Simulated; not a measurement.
# Pt4Fe3Si4, r2SCAN: a self-consistent calculation at fixed positions

Program: an electronic-structure code (development build), plane waves with its own PAW datasets. The cell is a crystal's, with a point defect. It was generated, and needn't be a real material.

## Input

Lengths are in Å, energies in eV and positions fractional. Keys for the starting density, mixing and convergence are left out.

```yaml
crystal:
  lattice:
    - [6.654943, 0.030437, -0.049671]
    - [0.018002, 3.750187, 0.01887]
    - [-0.056767, 0.036463, 7.293311]
  atoms:
    - { symbol: Pt, position: [0.138964, 0.302922, 0.096455] }
    - { symbol: Pt, position: [0.31687, 0.82582, 0.558304] }
    - { symbol: Pt, position: [0.672317, 0.24241, 0.386274] }
    - { symbol: Pt, position: [0.890699, 0.784245, 0.927632] }
    - { symbol: Fe, position: [0.019948, 0.248902, 0.680928] }
    - { symbol: Fe, position: [0.504421, 0.738558, 0.186069] }
    - { symbol: Fe, position: [0.507561, 0.257369, 0.788768] }
    - { symbol: Si, position: [0.23947, 0.200296, 0.357512] }
    - { symbol: Si, position: [0.282058, 0.78755, 0.896377] }
    - { symbol: Si, position: [0.788185, 0.314861, 0.11031] }
    - { symbol: Si, position: [0.704379, 0.751801, 0.614105] }
kpoints:
  mp_grid: { grid: [3, 5, 3], shift: [0.0, 0.5, 0.0] }
magnetization:
  spin_polarized: false
scf:
  occupations: { method: cold, width: 0.0102 }
  lower_state_search: "off"
hamiltonian:
  pseudopotentials: { kind: paw }
  xc: r2scan
basis:
  ecutwfc: 500
```

## Result

- Free energy: -66156.8998 eV per cell, -6014.2636 eV per atom (its zero depends on the PAW datasets)
- Energy extrapolated to zero smearing: -66156.8998 eV per cell
- Valence electrons: 136
- k-points at the start of the run: 23
- Spin: not polarised

Electrons near each atom are the smooth valence density's integral over a sphere (radii in Å: Pt 1.40, Fe 1.40, Si 1.40). The spheres may overlap, only waves up to 11 Å⁻¹ are summed, and the values aren't ionic charges.

| Atom | Electrons |
|---|---|
| Pt 1 | 17.44 |
| Pt 2 | 17.30 |
| Pt 3 | 17.24 |
| Pt 4 | 17.21 |
| Fe 5 | 15.27 |
| Fe 6 | 15.44 |
| Fe 7 | 15.44 |
| Si 8 | 4.50 |
| Si 9 | 3.51 |
| Si 10 | 4.10 |
| Si 11 | 3.38 |

Long-wave Fourier components of the smooth valence density, as its integral over the cell times exp(-iG·r), in electrons:

| h k l | d, Å | Re | Im |
|---|---|---|---|
| 0 0 1 | 7.292 | 4.24 | 6.76 |
| 1 0 0 | 6.654 | -6.74 | -3.47 |
| 1 0 -1 | 4.953 | 11.0 | -9.95 |
| 1 0 1 | 4.878 | 18.3 | 15.1 |
| 0 1 0 | 3.750 | 3.98 | -13.5 |
| 0 0 2 | 3.646 | -4.12 | -10.6 |
| 0 1 1 | 3.349 | -0.26 | 12.6 |
| 2 0 0 | 3.327 | 16.6 | -5.53 |
| 0 1 -1 | 3.321 | -14.7 | 1.57 |
| 1 1 0 | 3.280 | 1.11 | -11.1 |
| 1 -1 0 | 3.254 | -4.31 | 8.56 |
| 1 0 -2 | 3.219 | 42.5 | 3.76 |
| 1 0 2 | 3.177 | -12.8 | -12.6 |
| 2 0 -1 | 3.045 | 30.8 | -12.5 |

This state isn't known to be the ground state.
